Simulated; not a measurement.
# K2H2, a composed functional: a self-consistent calculation at fixed positions

Program: an electronic-structure code (development build), plane waves with its own PAW datasets. The cell is a slab in vacuum. It was generated, and needn't be a real material.

## Input

Lengths are in Å, energies in eV and positions fractional. Keys for the starting density, mixing and convergence are left out.

```yaml
crystal:
  lattice:
    - [4.054405, 0.0, 0.0]
    - [-2.06821, 3.508869, 0.0]
    - [0.0, 0.0, 21.86328218]
  atoms:
    - { symbol: K, position: [0.134142, 0.993424, 0.38877969] }
    - { symbol: K, position: [0.498293, 0.607983, 0.53938678] }
    - { symbol: H, position: [0.813148, 0.315795, 0.47250714] }
    - { symbol: H, position: [0.127821, 0.936264, 0.61122031] }
kpoints:
  mp_grid: { grid: [5, 5, 1], shift: [0.0, 0.5, 0.0] }
magnetization:
  spin_polarized: false
scf:
  occupations: { method: fermi_dirac }
  lower_state_search: "off"
hamiltonian:
  pseudopotentials: { kind: paw }
  xc: { exchange: { pbe: 0.18, slater: 0.82 }, correlation: pbesol }
efield:
  axis: 3
  dipole_correction: true
basis:
  ecutwfc: 420
```

## Result

- Free energy: -3009.5285 eV per cell, -752.3821 eV per atom (its zero depends on the PAW datasets)
- Energy extrapolated to zero smearing: -3009.4784 eV per cell
- Valence electrons: 20
- k-points at the start of the run: 13
- Spin: not polarised

Electrons near each atom are the smooth valence density's integral over a sphere (radii in Å: K 1.40, H 0.66). The spheres may overlap, only waves up to 11 Å⁻¹ are summed, and the values aren't ionic charges.

| Atom | Electrons |
|---|---|
| K 1 | 7.81 |
| K 2 | 7.83 |
| H 3 | 0.54 |
| H 4 | 0.49 |

Long-wave Fourier components of the smooth valence density, as its integral over the cell times exp(-iG·r), in electrons:

| h k l | d, Å | Re | Im |
|---|---|---|---|
| 0 0 1 | 21.863 | -17.1 | -2.98 |
| 0 0 2 | 10.932 | 10.0 | 3.57 |
| 0 0 3 | 7.288 | -2.30 | -1.11 |
| 0 0 4 | 5.466 | -2.86 | -3.19 |
| 0 0 5 | 4.373 | 4.19 | 7.32 |
| 0 0 6 | 3.644 | -2.44 | -9.47 |
| 1 -1 0 | 3.528 | 7.41 | -1.53 |
| 0 1 0 | 3.509 | 1.61 | 3.30 |
| 1 0 0 | 3.493 | -1.01 | -4.03 |
| 1 -1 1 | 3.483 | -9.56 | -0.45 |
| 1 -1 -1 | 3.483 | -3.09 | 1.33 |
| 0 1 1 | 3.465 | -1.32 | -7.23 |
| 0 1 -1 | 3.465 | 0.81 | 1.12 |
| 1 0 1 | 3.449 | -0.33 | -0.59 |

This state isn't known to be the ground state.
